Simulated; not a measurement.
# Sb4Se4I4, PBE: a self-consistent calculation at fixed positions

Program: an electronic-structure code (development build), plane waves with its own PAW datasets. The cell is strained, with displaced atoms. It was generated, and needn't be a real material.

## Input

Lengths are in Å, energies in eV and positions fractional. Keys for the starting density, mixing and convergence are left out.

```yaml
crystal:
  lattice:
    - [8.729528, -0.070878, -0.011153]
    - [-0.03363, 4.170668, 0.073312]
    - [-0.013351, 0.184958, 10.539004]
  atoms:
    - { symbol: Sb, position: [0.118512, 0.251413, 0.124385] }
    - { symbol: Sb, position: [0.381068, 0.745428, 0.628575] }
    - { symbol: Sb, position: [0.614078, 0.251854, 0.370371] }
    - { symbol: Sb, position: [0.881779, 0.741689, 0.875322] }
    - { symbol: Se, position: [0.834142, 0.236114, 0.044898] }
    - { symbol: Se, position: [0.670373, 0.749249, 0.549677] }
    - { symbol: Se, position: [0.328228, 0.250937, 0.446454] }
    - { symbol: Se, position: [0.164549, 0.753918, 0.948953] }
    - { symbol: I, position: [0.514759, 0.242552, 0.825589] }
    - { symbol: I, position: [0.982567, 0.753854, 0.329244] }
    - { symbol: I, position: [0.015377, 0.258859, 0.679756] }
    - { symbol: I, position: [0.482397, 0.738903, 0.172587] }
kpoints:
  mp_grid: { grid: [2, 4, 2], shift: [0.5, 0.5, 0.0] }
magnetization:
  spin_polarized: false
scf:
  occupations: { method: fermi_dirac }
  lower_state_search: "off"
hamiltonian:
  pseudopotentials: { kind: paw }
  xc: pbe
basis:
  ecutwfc: 420
```

## Result

- Free energy: -77869.5340 eV per cell, -6489.1278 eV per atom (its zero depends on the PAW datasets)
- Energy extrapolated to zero smearing: -77869.5338 eV per cell
- Valence electrons: 192
- k-points at the start of the run: 8
- Spin: not polarised

Electrons near each atom are the smooth valence density's integral over a sphere (radii in Å: Sb 1.40, Se 1.40, I 1.40). The spheres may overlap, only waves up to 11 Å⁻¹ are summed, and the values aren't ionic charges.

| Atom | Electrons |
|---|---|
| Sb 1 | 12.88 |
| Sb 2 | 12.84 |
| Sb 3 | 12.86 |
| Sb 4 | 12.92 |
| Se 5 | 14.98 |
| Se 6 | 14.92 |
| Se 7 | 14.92 |
| Se 8 | 14.97 |
| I 9 | 15.06 |
| I 10 | 15.05 |
| I 11 | 15.06 |
| I 12 | 15.06 |

Long-wave Fourier components of the smooth valence density, as its integral over the cell times exp(-iG·r), in electrons:

| h k l | d, Å | Re | Im |
|---|---|---|---|
| 0 0 1 | 10.534 | 1.10 | 0.66 |
| 1 0 0 | 8.729 | 0.76 | -0.40 |
| 1 0 -1 | 6.728 | 27.4 | -0.91 |
| 1 0 1 | 6.714 | 26.4 | 1.06 |
| 0 0 2 | 5.267 | 11.0 | 2.18 |
| 1 0 -2 | 4.514 | 9.38 | -0.27 |
| 1 0 2 | 4.505 | -6.31 | 1.97 |
| 2 0 0 | 4.364 | 28.2 | 0.63 |
| 0 1 0 | 4.168 | -0.50 | 0.02 |
| 2 0 -1 | 4.035 | 9.54 | -0.03 |
| 2 0 1 | 4.029 | -6.76 | 0.19 |
| 0 1 1 | 3.923 | -0.64 | -1.05 |
| 0 1 -1 | 3.830 | 3.31 | -0.51 |
| 1 -1 0 | 3.785 | 1.20 | 0.48 |

This state isn't known to be the ground state.
